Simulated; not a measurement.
# SmRh3B2, r2SCAN +U: a self-consistent calculation at fixed positions

Program: an electronic-structure code (development build), plane waves with its own PAW datasets. The cell is a slab in vacuum. It was generated, and needn't be a real material.

## Input

Lengths are in Å, energies in eV and positions fractional. Keys for the starting density, mixing and convergence are left out.

```yaml
crystal:
  lattice:
    - [3.132105, 0.0, 0.0]
    - [0.207624, -5.165688, 0.0]
    - [0.0, 0.0, 21.05798673]
  atoms:
    - { symbol: Sm, position: [0.956226, 0.2051, 0.46907574], spin: 5.0 }
    - { symbol: Rh, position: [0.509677, 0.433619, 0.57190911], spin: 1.0 }
    - { symbol: Rh, position: [0.42953, 0.689298, 0.46998004], spin: 1.0 }
    - { symbol: Rh, position: [0.545323, 0.937425, 0.59635268], spin: 1.0 }
    - { symbol: B, position: [0.014756, 0.722445, 0.40364733] }
    - { symbol: B, position: [0.971202, 0.712087, 0.55488581] }
kpoints:
  mp_grid: { grid: [6, 4, 1], shift: [0.5, 0.0, 0.0] }
magnetization:
  spin_polarized: true
scf:
  occupations: { method: fermi_dirac }
hamiltonian:
  pseudopotentials: { kind: paw }
  xc: r2scan
  hubbard:
    projectors: all-electron-ortho-atomic
    sites:
      - { species: Rh, l: d, u_eff: 1.68 }
      - { species: Sm, l: f, u_eff: 7.23 }
efield:
  axis: 3
  dipole_correction: true
basis:
  ecutwfc: 500
```

## Result

- Free energy: -27810.5218 eV per cell, -4635.0870 eV per atom (its zero depends on the PAW datasets)
- Energy extrapolated to zero smearing: -27810.4764 eV per cell
- Valence electrons: 73
- k-points at the start of the run: 12
- Spin: collinear
- Total spin moment of the cell: about 5.7 μB

Electrons near each atom are the smooth valence density's integral over a sphere (radii in Å: Sm 1.40, Rh 1.40, B 1.15). The spheres may overlap, only waves up to 11 Å⁻¹ are summed, and the values aren't ionic charges. The spin moments are the program's own, from other spheres that don't overlap.

| Atom | Electrons | Spin moment, μB |
|---|---|---|
| Sm 1 | 14.00 | 5.88 |
| Rh 2 | 16.52 | -0.20 |
| Rh 3 | 16.71 | -0.07 |
| Rh 4 | 16.37 | -0.20 |
| B 5 | 2.61 | 0.04 |
| B 6 | 3.05 | 0.01 |

Long-wave Fourier components of the smooth valence density, as its integral over the cell times exp(-iG·r), in electrons:

| h k l | d, Å | Re | Im |
|---|---|---|---|
| 0 0 1 | 21.058 | -66.1 | 10.1 |
| 0 0 2 | 10.529 | 48.1 | -15.6 |
| 0 0 3 | 7.019 | -25.1 | 14.0 |
| 0 0 4 | 5.264 | 4.19 | -5.63 |
| 0 1 0 | 5.166 | -2.71 | 5.50 |
| 0 1 1 | 5.017 | 3.72 | -2.36 |
| 0 1 -1 | 5.017 | 3.41 | -6.63 |
| 0 1 2 | 4.638 | -6.07 | -0.65 |
| 0 1 -2 | 4.638 | -5.01 | 4.67 |
| 0 0 5 | 4.212 | 9.61 | -6.54 |
| 0 1 3 | 4.160 | 8.40 | 1.60 |
| 0 1 -3 | 4.160 | 5.97 | -0.21 |
| 0 1 4 | 3.687 | -9.19 | 0.14 |
| 0 1 -4 | 3.687 | -4.97 | -4.77 |

This state isn't known to be the ground state. An open f shell has many self-consistent states, and a run often ends in a higher one.
